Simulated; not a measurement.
# Yb3PdIn3Ge2, PBE: a self-consistent calculation at fixed positions

Program: an electronic-structure code (development build), plane waves with its own PAW datasets. The cell is a known structure type with other elements put in, then strained and with its atoms displaced. It was generated, and needn't be a real material.

## Input

Lengths are in Å, energies in eV and positions fractional. Keys for the starting density, mixing and convergence are left out.

```yaml
crystal:
  lattice:
    - [7.380475, 0.141635, -0.060321]
    - [-3.567578, 6.139621, 0.066712]
    - [-0.036455, 0.025507, 4.44201]
  atoms:
    - { symbol: Yb, position: [0.402507, 0.987154, 0.515603] }
    - { symbol: Yb, position: [0.5744, 0.55857, 0.528785] }
    - { symbol: Yb, position: [0.993467, 0.394483, 0.463113] }
    - { symbol: Pd, position: [0.986213, 0.986698, 0.495463] }
    - { symbol: In, position: [0.742566, 0.984144, 0.96578] }
    - { symbol: In, position: [0.24939, 0.240483, 0.007937] }
    - { symbol: In, position: [0.016559, 0.755765, 0.002953] }
    - { symbol: Ge, position: [0.310776, 0.663641, 0.994262] }
    - { symbol: Ge, position: [0.678271, 0.336438, 0.991841] }
kpoints:
  mp_grid: { grid: [3, 3, 4], shift: [0.0, 0.0, 0.0] }
magnetization:
  spin_polarized: false
scf:
  occupations: { method: fermi_dirac }
  lower_state_search: "off"
hamiltonian:
  pseudopotentials: { kind: paw }
  xc: pbe
basis:
  ecutwfc: 420
```

## Result

- Free energy: -73746.6538 eV per cell, -8194.0726 eV per atom (its zero depends on the PAW datasets)
- Energy extrapolated to zero smearing: -73746.4743 eV per cell
- Valence electrons: 157
- k-points at the start of the run: 19
- Spin: not polarised

Electrons near each atom are the smooth valence density's integral over a sphere (radii in Å: Yb 1.40, Pd 1.40, In 1.40, Ge 1.40). The spheres may overlap, only waves up to 11 Å⁻¹ are summed, and the values aren't ionic charges.

| Atom | Electrons |
|---|---|
| Yb 1 | 22.04 |
| Yb 2 | 22.03 |
| Yb 3 | 22.06 |
| Pd 4 | 17.31 |
| In 5 | 11.52 |
| In 6 | 11.52 |
| In 7 | 11.61 |
| Ge 8 | 13.06 |
| Ge 9 | 13.01 |

Long-wave Fourier components of the smooth valence density, as its integral over the cell times exp(-iG·r), in electrons:

| h k l | d, Å | Re | Im |
|---|---|---|---|
| 1 0 0 | 6.452 | 1.30 | -1.94 |
| 1 -1 0 | 6.235 | -1.95 | -1.59 |
| 0 1 0 | 6.207 | -0.31 | -1.29 |
| 0 0 1 | 4.441 | -20.3 | 2.98 |
| 2 -1 0 | 3.688 | 0.59 | 21.6 |
| 1 0 -1 | 3.673 | 2.21 | 8.70 |
| 1 1 0 | 3.670 | 10.1 | -17.0 |
| 1 -1 -1 | 3.652 | -6.64 | -4.41 |
| 1 0 1 | 3.644 | -3.23 | -10.6 |
| 0 1 1 | 3.633 | -6.59 | 5.76 |
| 0 1 -1 | 3.591 | 1.78 | -0.22 |
| 1 -1 1 | 3.583 | -3.05 | 3.37 |
| 1 -2 0 | 3.550 | -0.42 | -12.7 |
| 2 0 0 | 3.226 | 23.3 | 2.44 |

This state isn't known to be the ground state.
